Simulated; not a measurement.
# Si4Ce, PBE: a self-consistent calculation at fixed positions

Program: an electronic-structure code (development build), plane waves with its own PAW datasets. The system is an isolated atom, molecule or cluster in a periodic box.

## Input

Lengths are in Å, energies in eV and positions fractional. Keys for the starting density, mixing and convergence are left out.

```yaml
crystal:
  lattice:
    - [11.648679, 0.0, 0.0]
    - [0.0, 12.491918, 0.0]
    - [0.0, 0.0, 11.930496]
  atoms:
    - { symbol: Si, position: [0.335710164, 0.476114364, 0.672219816] }
    - { symbol: Si, position: [0.60492463, 0.686951196, 0.58747572] }
    - { symbol: Si, position: [0.40110843, 0.313048804, 0.415830325] }
    - { symbol: Ce, position: [0.495046832, 0.505474589, 0.505516515], spin: 1 }
    - { symbol: Si, position: [0.664289836, 0.530132656, 0.327780184] }
kpoints:
  mp_grid: { grid: [1, 1, 1], shift: [0.0, 0.0, 0.0] }
magnetization:
  spin_polarized: true
scf:
  occupations: { method: fermi_dirac }
hamiltonian:
  pseudopotentials: { kind: paw }
  xc: pbe
basis:
  ecutwfc: 420
```

## Result

- Free energy: -9106.0204 eV per cell, -1821.2041 eV per atom (its zero depends on the PAW datasets)
- Energy extrapolated to zero smearing: -9105.8956 eV per cell
- Valence electrons: 28
- k-points at the start of the run: 1
- Spin: collinear
- Total spin moment of the cell: about 0.7 μB

Electrons near each atom are the smooth valence density's integral over a sphere (radii in Å: Si 1.40, Ce 1.40). The spheres may overlap, only waves up to 11 Å⁻¹ are summed, and the values aren't ionic charges. The spin moments are the program's own, from other spheres that don't overlap.

| Atom | Electrons | Spin moment, μB |
|---|---|---|
| Si 1 | 2.77 | 0.73 |
| Si 2 | 2.75 | 0.73 |
| Si 3 | 2.72 | -0.78 |
| Ce 4 | 9.45 | 0.66 |
| Si 5 | 2.70 | -0.80 |

Long-wave Fourier components of the smooth valence density, as its integral over the cell times exp(-iG·r), in electrons:

| h k l | d, Å | Re | Im |
|---|---|---|---|
| 0 1 0 | 12.492 | -21.3 | 0.52 |
| 0 0 1 | 11.931 | -20.9 | 0.46 |
| 1 0 0 | 11.649 | -20.7 | -0.22 |
| 0 1 1 | 8.628 | 13.5 | -0.78 |
| 0 1 -1 | 8.628 | 18.1 | 0.04 |
| 1 1 0 | 8.519 | 11.0 | -0.06 |
| 1 -1 0 | 8.519 | 20.7 | 0.66 |
| 1 0 1 | 8.335 | 19.7 | -0.13 |
| 1 0 -1 | 8.335 | 13.4 | 0.61 |
| 1 1 1 | 6.933 | -11.4 | 0.37 |
| 1 1 -1 | 6.933 | -7.26 | -0.38 |
| 1 -1 1 | 6.933 | -22.2 | -0.23 |
| 1 -1 -1 | 6.933 | -10.4 | -0.89 |
| 0 2 0 | 6.246 | 10.7 | -0.85 |

This state isn't known to be the ground state.
